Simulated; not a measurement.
# Se6Sb6B2, r2SCAN: a self-consistent calculation at fixed positions

Program: an electronic-structure code (development build), plane waves with its own PAW datasets. The cell is a known structure type with other elements put in, at an estimated volume. It was generated, and needn't be a real material.

## Input

Lengths are in Å, energies in eV and positions fractional. Keys for the starting density, mixing and convergence are left out.

```yaml
crystal:
  lattice:
    - [5.459222, 0.0, 0.0]
    - [0.0, 9.93919, 0.0]
    - [-0.890718, 0.0, 6.684491]
  atoms:
    - { symbol: Se, position: [0.6911, 0.25, 0.4512] }
    - { symbol: Se, position: [0.3089, 0.75, 0.5488] }
    - { symbol: Se, position: [0.2496, 0.0821, 0.1689] }
    - { symbol: Se, position: [0.7504, 0.5821, 0.8311] }
    - { symbol: Se, position: [0.7504, 0.9179, 0.8311] }
    - { symbol: Se, position: [0.2496, 0.4179, 0.1689] }
    - { symbol: Sb, position: [0.7322, 0.5582, 0.3327] }
    - { symbol: Sb, position: [0.2678, 0.0582, 0.6673] }
    - { symbol: Sb, position: [0.2678, 0.4418, 0.6673] }
    - { symbol: Sb, position: [0.7322, 0.9418, 0.3327] }
    - { symbol: Sb, position: [0.8088, 0.25, 0.981] }
    - { symbol: Sb, position: [0.1912, 0.75, 0.019] }
    - { symbol: B, position: [0.399, 0.25, 0.254] }
    - { symbol: B, position: [0.601, 0.75, 0.746] }
kpoints:
  mp_grid: { grid: [4, 2, 3], shift: [0.5, 0.5, 0.5] }
magnetization:
  spin_polarized: false
scf:
  occupations: { method: methfessel_paxton, width: 0.0438 }
  lower_state_search: "off"
hamiltonian:
  pseudopotentials: { kind: paw }
  xc: r2scan
basis:
  ecutwfc: 500
```

## Result

- Free energy: -72170.7362 eV per cell, -5155.0526 eV per atom (its zero depends on the PAW datasets)
- Energy extrapolated to zero smearing: -72170.7352 eV per cell
- Valence electrons: 192
- k-points at the start of the run: 6
- Spin: not polarised

Electrons near each atom are the smooth valence density's integral over a sphere (radii in Å: Se 1.40, Sb 1.40, B 1.15). The spheres may overlap, only waves up to 11 Å⁻¹ are summed, and the values aren't ionic charges.

| Atom | Electrons |
|---|---|
| Se 1 | 15.08 |
| Se 2 | 15.08 |
| Se 3 | 15.10 |
| Se 4 | 15.10 |
| Se 5 | 15.10 |
| Se 6 | 15.10 |
| Sb 7 | 12.78 |
| Sb 8 | 12.78 |
| Sb 9 | 12.78 |
| Sb 10 | 12.78 |
| Sb 11 | 12.81 |
| Sb 12 | 12.81 |
| B 13 | 3.17 |
| B 14 | 3.17 |

Long-wave Fourier components of the smooth valence density, as its integral over the cell times exp(-iG·r), in electrons:

| h k l | d, Å | Re | Im |
|---|---|---|---|
| 0 0 1 | 6.684 | 0.46 | 0.00 |
| 0 1 1 | 5.547 | -18.9 | 0.00 |
| 0 1 -1 | 5.547 | 18.9 | 0.00 |
| 1 0 0 | 5.411 | -10.2 | 0.00 |
| 0 2 0 | 4.970 | 7.93 | 0.00 |
| 1 1 0 | 4.753 | 1.25 | 0.00 |
| 1 -1 0 | 4.753 | -1.25 | 0.00 |
| 1 0 -1 | 4.507 | 24.2 | 0.00 |
| 1 1 -1 | 4.105 | -12.4 | 0.00 |
| 1 -1 -1 | 4.105 | 12.4 | 0.00 |
| 0 2 1 | 3.988 | -0.33 | 0.00 |
| 0 2 -1 | 3.988 | -0.33 | 0.00 |
| 1 0 1 | 3.958 | 14.2 | 0.00 |
| 1 1 1 | 3.677 | -2.53 | 0.00 |

This state isn't known to be the ground state.
